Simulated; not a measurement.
# Fe2Al4O8, a composed functional +U: a self-consistent calculation at fixed positions

Program: an electronic-structure code (development build), plane waves with its own PAW datasets. The cell is strained, with displaced atoms. It was generated, and needn't be a real material.

## Input

Lengths are in Å, energies in eV and positions fractional. Keys for the starting density, mixing and convergence are left out.

```yaml
crystal:
  lattice:
    - [-0.049216, 4.074953, 4.119726]
    - [4.066218, 0.054895, 4.015615]
    - [4.096054, 4.000678, 0.025059]
  atoms:
    - { symbol: Fe, position: [0.08064, 0.162166, 0.125146] }
    - { symbol: Fe, position: [0.866661, 0.881593, 0.918574] }
    - { symbol: Al, position: [0.493052, 0.507173, 0.522553] }
    - { symbol: Al, position: [0.970017, 0.546244, 0.455319] }
    - { symbol: Al, position: [0.520835, 0.492641, 0.010468] }
    - { symbol: Al, position: [0.521046, 0.996992, 0.499147] }
    - { symbol: O, position: [0.234734, 0.294421, 0.286722] }
    - { symbol: O, position: [0.264278, 0.763923, 0.727143] }
    - { symbol: O, position: [0.2354, 0.290981, 0.708898] }
    - { symbol: O, position: [0.739013, 0.302225, 0.74741] }
    - { symbol: O, position: [0.684101, 0.299485, 0.219612] }
    - { symbol: O, position: [0.697606, 0.746126, 0.751159] }
    - { symbol: O, position: [0.302956, 0.682995, 0.307317] }
    - { symbol: O, position: [0.740311, 0.742784, 0.260485] }
kpoints:
  mp_grid: { grid: [4, 4, 4], shift: [0.5, 0.5, 0.5] }
magnetization:
  spin_polarized: false
scf:
  occupations: { method: gaussian, width: 0.0502 }
  lower_state_search: "off"
hamiltonian:
  pseudopotentials: { kind: paw }
  xc: { exchange: r2scan, correlation: pbe }
  hubbard:
    projectors: all-electron-ortho-atomic
    sites: [{ species: Fe, l: d, u_eff: 3.91 }]
basis:
  ecutwfc: 500
```

## Result

- Free energy: -15684.6054 eV per cell, -1120.3290 eV per atom (its zero depends on the PAW datasets)
- Energy extrapolated to zero smearing: -15684.6054 eV per cell
- Valence electrons: 92
- k-points at the start of the run: 32
- Spin: not polarised

Electrons near each atom are the smooth valence density's integral over a sphere (radii in Å: Fe 1.40, Al 1.40, O 0.95). The spheres may overlap, only waves up to 11 Å⁻¹ are summed, and the values aren't ionic charges.

| Atom | Electrons |
|---|---|
| Fe 1 | 15.63 |
| Fe 2 | 16.78 |
| Al 3 | 4.30 |
| Al 4 | 4.04 |
| Al 5 | 5.26 |
| Al 6 | 3.60 |
| O 7 | 5.89 |
| O 8 | 5.86 |
| O 9 | 5.84 |
| O 10 | 5.93 |
| O 11 | 6.09 |
| O 12 | 5.96 |
| O 13 | 5.94 |
| O 14 | 6.16 |

Eigenvalues of the Hubbard occupation matrices (for one spin):

- Fe 1 3d: 0.09 0.12 0.98 0.99 1.00
- Fe 2 3d: 0.10 0.13 0.97 0.99 0.99

Long-wave Fourier components of the smooth valence density, as its integral over the cell times exp(-iG·r), in electrons:

| h k l | d, Å | Re | Im |
|---|---|---|---|
| 1 0 0 | 4.772 | 12.2 | 3.37 |
| 1 1 1 | 4.697 | -7.18 | 1.88 |
| 0 0 1 | 4.655 | 14.0 | -2.73 |
| 0 1 0 | 4.611 | 5.84 | -1.52 |
| 0 1 1 | 4.105 | 1.44 | 0.89 |
| 1 1 0 | 4.053 | 0.70 | -1.72 |
| 1 0 1 | 4.009 | 6.77 | 6.74 |
| 1 0 -1 | 2.912 | 21.3 | 10.3 |
| 2 1 1 | 2.897 | -22.8 | 5.25 |
| 1 -1 0 | 2.874 | 22.6 | 9.34 |
| 1 1 2 | 2.862 | -20.4 | 6.16 |
| 1 2 1 | 2.857 | -23.2 | 3.44 |
| 0 1 -1 | 2.806 | 22.8 | -3.52 |
| 1 -1 -1 | 2.491 | 11.0 | 5.53 |

This state isn't known to be the ground state.
